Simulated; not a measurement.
# Cr3C3Ti3, r2SCAN: a self-consistent calculation at fixed positions

Program: an electronic-structure code (development build), plane waves with its own PAW datasets. The cell is a known structure type with other elements put in, then strained and with its atoms displaced. It was generated, and needn't be a real material.

## Input

Lengths are in Å, energies in eV and positions fractional. Keys for the starting density, mixing and convergence are left out.

```yaml
crystal:
  lattice:
    - [6.015559, -0.003869, 0.002835]
    - [-3.01113, 5.198484, 0.003327]
    - [0.001457, 0.002816, 3.081917]
  atoms:
    - { symbol: Cr, position: [0.257001, 0.017303, 0.989927] }
    - { symbol: Cr, position: [0.74862, 0.741513, 0.994449] }
    - { symbol: Cr, position: [0.999641, 0.267616, 0.000503] }
    - { symbol: C, position: [0.323231, 0.648326, 0.016439] }
    - { symbol: C, position: [0.656248, 0.317747, 0.990098] }
    - { symbol: Ti, position: [0.598507, 0.998694, 0.510789] }
    - { symbol: Ti, position: [0.406662, 0.407296, 0.517898] }
    - { symbol: Ti, position: [0.000813, 0.613493, 0.496607] }
    - { symbol: C, position: [0.006384, 0.9968, 0.49824] }
kpoints:
  mp_grid: { grid: [4, 4, 6], shift: [0.5, 0.0, 0.5] }
magnetization:
  spin_polarized: false
scf:
  occupations: { method: gaussian, width: 0.2499 }
  lower_state_search: "off"
hamiltonian:
  pseudopotentials: { kind: paw }
  xc: r2scan
basis:
  ecutwfc: 500
```

## Result

- Free energy: -18418.2093 eV per cell, -2046.4677 eV per atom (its zero depends on the PAW datasets)
- Energy extrapolated to zero smearing: -18418.0582 eV per cell
- Valence electrons: 90
- k-points at the start of the run: 48
- Spin: not polarised

Electrons near each atom are the smooth valence density's integral over a sphere (radii in Å: Cr 1.40, C 1.06, Ti 1.40). The spheres may overlap, only waves up to 11 Å⁻¹ are summed, and the values aren't ionic charges.

| Atom | Electrons |
|---|---|
| Cr 1 | 14.08 |
| Cr 2 | 13.99 |
| Cr 3 | 13.95 |
| C 4 | 3.71 |
| C 5 | 3.74 |
| Ti 6 | 11.22 |
| Ti 7 | 11.35 |
| Ti 8 | 11.30 |
| C 9 | 3.85 |

Long-wave Fourier components of the smooth valence density, as its integral over the cell times exp(-iG·r), in electrons:

| h k l | d, Å | Re | Im |
|---|---|---|---|
| 1 -1 0 | 5.209 | 5.89 | -1.25 |
| 1 0 0 | 5.203 | 5.00 | -0.10 |
| 0 1 0 | 5.197 | 4.10 | -0.43 |
| 0 0 1 | 3.082 | 8.81 | 2.01 |
| 2 -1 0 | 3.008 | -12.5 | 2.67 |
| 1 -2 0 | 3.004 | -12.4 | -6.08 |
| 1 1 0 | 3.000 | -13.5 | -2.71 |
| 1 0 1 | 2.654 | 8.43 | -1.35 |
| 0 1 1 | 2.653 | 7.49 | -1.42 |
| 1 -1 -1 | 2.653 | 7.42 | -0.66 |
| 1 -1 1 | 2.652 | 8.48 | 1.04 |
| 1 0 -1 | 2.650 | 8.23 | 1.03 |
| 0 1 -1 | 2.649 | 6.43 | -2.45 |
| 2 -2 0 | 2.605 | 1.07 | -3.56 |

This state isn't known to be the ground state.
